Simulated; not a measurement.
# O7Sc2As2, r2SCAN: a self-consistent calculation at fixed positions

Program: an electronic-structure code (development build), plane waves with its own PAW datasets. The cell is a known structure type with other elements put in, at an estimated volume. It was generated, and needn't be a real material.

## Input

Lengths are in Å, energies in eV and positions fractional. Keys for the starting density, mixing and convergence are left out.

```yaml
crystal:
  lattice:
    - [3.376179, 4.411929, 0.0]
    - [3.376179, -4.411929, 0.0]
    - [1.074583, 0.0, -4.741281]
  atoms:
    - { symbol: O, position: [0.3934, 0.0782, 0.7863] }
    - { symbol: O, position: [0.9218, 0.6066, 0.2137] }
    - { symbol: O, position: [0.6066, 0.9218, 0.2137] }
    - { symbol: O, position: [0.0782, 0.3934, 0.7863] }
    - { symbol: O, position: [0.0, 0.0, 0.5] }
    - { symbol: O, position: [0.3934, 0.3934, 0.2792] }
    - { symbol: O, position: [0.6066, 0.6066, 0.7208] }
    - { symbol: Sc, position: [0.30944, 0.69056, 0.0] }
    - { symbol: Sc, position: [0.69056, 0.30944, 0.0] }
    - { symbol: As, position: [0.22379, 0.22379, 0.59156] }
    - { symbol: As, position: [0.77621, 0.77621, 0.40844] }
kpoints:
  mp_grid: { grid: [4, 4, 4], shift: [0.0, 0.0, 0.0] }
magnetization:
  spin_polarized: false
scf:
  occupations: { method: fermi_dirac }
  lower_state_search: "off"
hamiltonian:
  pseudopotentials: { kind: paw }
  xc: r2scan
basis:
  ecutwfc: 500
```

## Result

- Free energy: -17994.7312 eV per cell, -1635.8847 eV per atom (its zero depends on the PAW datasets)
- Energy extrapolated to zero smearing: -17994.6738 eV per cell
- Valence electrons: 94
- k-points at the start of the run: 24
- Spin: not polarised

Electrons near each atom are the smooth valence density's integral over a sphere (radii in Å: O 0.95, Sc 1.40, As 1.40). The spheres may overlap, only waves up to 11 Å⁻¹ are summed, and the values aren't ionic charges.

| Atom | Electrons |
|---|---|
| O 1 | 5.85 |
| O 2 | 5.85 |
| O 3 | 5.85 |
| O 4 | 5.85 |
| O 5 | 6.05 |
| O 6 | 5.88 |
| O 7 | 5.88 |
| Sc 8 | 9.66 |
| Sc 9 | 9.66 |
| As 10 | 16.89 |
| As 11 | 16.89 |

Long-wave Fourier components of the smooth valence density, as the integral over the cell of the density times exp(-iG·r), in electrons:

| h k l | d, Å | Re | Im |
|---|---|---|---|
| 0 1 0 | 5.278 | -4.36 | 0.00 |
| 1 0 0 | 5.278 | -4.36 | 0.00 |
| 0 0 1 | 4.741 | -6.17 | 0.00 |
| 1 -1 0 | 4.412 | 19.4 | 0.00 |
| 0 1 1 | 3.886 | 4.71 | 0.00 |
| 1 0 1 | 3.886 | 4.71 | 0.00 |
| 1 1 0 | 3.293 | -18.1 | 0.00 |
| 0 1 -1 | 3.252 | -26.2 | 0.00 |
| 1 0 -1 | 3.252 | -26.2 | 0.00 |
| 1 -1 1 | 3.230 | -35.0 | 0.00 |
| 1 -1 -1 | 3.230 | -35.0 | 0.00 |
| 1 1 1 | 3.037 | 34.8 | 0.00 |
| 1 -2 0 | 2.686 | 9.44 | 0.00 |
| 2 -1 0 | 2.686 | 9.44 | 0.00 |

This state isn't known to be the ground state.
